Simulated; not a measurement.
# La4CuLiO8, PBE: a self-consistent calculation at fixed positions

Program: an electronic-structure code (development build), plane waves with its own PAW datasets. The cell is strained, with displaced atoms. It was generated, and needn't be a real material.

## Input

Lengths are in Å, energies in eV and positions fractional. Keys for the starting density, mixing and convergence are left out.

```yaml
crystal:
  lattice:
    - [-5.334099, 0.008998, -0.010971]
    - [0.008997, -5.265267, -0.011043]
    - [0.009241, 2.646465, 6.652885]
  atoms:
    - { symbol: La, position: [0.008555, 0.336953, 0.712671] }
    - { symbol: La, position: [0.0276, 0.625537, 0.311135] }
    - { symbol: La, position: [0.535987, 0.858122, 0.726702] }
    - { symbol: La, position: [0.500356, 0.13227, 0.279005] }
    - { symbol: Cu, position: [0.011122, 0.9779, 0.988612] }
    - { symbol: Li, position: [0.489679, 0.534582, 0.993335] }
    - { symbol: O, position: [0.764468, 0.779225, 0.011137] }
    - { symbol: O, position: [0.276291, 0.223561, 0.984039] }
    - { symbol: O, position: [0.755922, 0.209319, 0.005488] }
    - { symbol: O, position: [0.25527, 0.758688, 0.98724] }
    - { symbol: O, position: [0.995603, 0.174651, 0.370558] }
    - { symbol: O, position: [0.995431, 0.824184, 0.63315] }
    - { symbol: O, position: [0.486391, 0.698217, 0.383449] }
    - { symbol: O, position: [0.533069, 0.338699, 0.633737] }
kpoints:
  mp_grid: { grid: [4, 4, 3], shift: [0.5, 0.0, 0.0] }
magnetization:
  spin_polarized: false
scf:
  occupations: { method: fermi_dirac }
  lower_state_search: "off"
hamiltonian:
  pseudopotentials: { kind: paw }
  xc: pbe
basis:
  ecutwfc: 420
```

## Result

- Free energy: -36386.8960 eV per cell, -2599.0640 eV per atom (its zero depends on the PAW datasets)
- Energy extrapolated to zero smearing: -36386.8955 eV per cell
- Valence electrons: 114
- k-points at the start of the run: 24
- Spin: not polarised

Electrons near each atom are the smooth valence density's integral over a sphere (radii in Å: La 1.40, Cu 1.40, Li 1.40, O 0.95). The spheres may overlap, only waves up to 11 Å⁻¹ are summed, and the values aren't ionic charges.

| Atom | Electrons |
|---|---|
| La 1 | 8.25 |
| La 2 | 8.27 |
| La 3 | 8.31 |
| La 4 | 8.22 |
| Cu 5 | 20.47 |
| Li 6 | 4.09 |
| O 7 | 5.74 |
| O 8 | 5.66 |
| O 9 | 5.69 |
| O 10 | 5.76 |
| O 11 | 5.65 |
| O 12 | 5.70 |
| O 13 | 5.64 |
| O 14 | 5.62 |

Long-wave Fourier components of the smooth valence density, as the integral over the cell of the density times exp(-iG·r), in electrons:

| h k l | d, Å | Re | Im |
|---|---|---|---|
| 0 0 1 | 6.647 | 19.3 | 2.81 |
| 1 0 0 | 5.334 | 14.3 | -0.30 |
| 0 1 -1 | 4.902 | 19.2 | 1.09 |
| 0 1 0 | 4.888 | 18.8 | 2.80 |
| 1 0 -1 | 4.169 | 13.6 | -2.65 |
| 1 0 1 | 4.152 | 10.4 | -0.48 |
| 1 -1 1 | 3.612 | 12.9 | 1.56 |
| 1 -1 0 | 3.612 | 11.7 | 0.35 |
| 1 1 -1 | 3.607 | 10.5 | 1.29 |
| 1 1 0 | 3.595 | 13.8 | 2.49 |
| 0 1 -2 | 3.397 | 16.2 | 2.27 |
| 0 1 1 | 3.384 | 16.6 | 2.45 |
| 0 0 2 | 3.324 | 18.6 | 4.53 |
| 1 1 -2 | 2.867 | 13.9 | 0.96 |

This state isn't known to be the ground state.
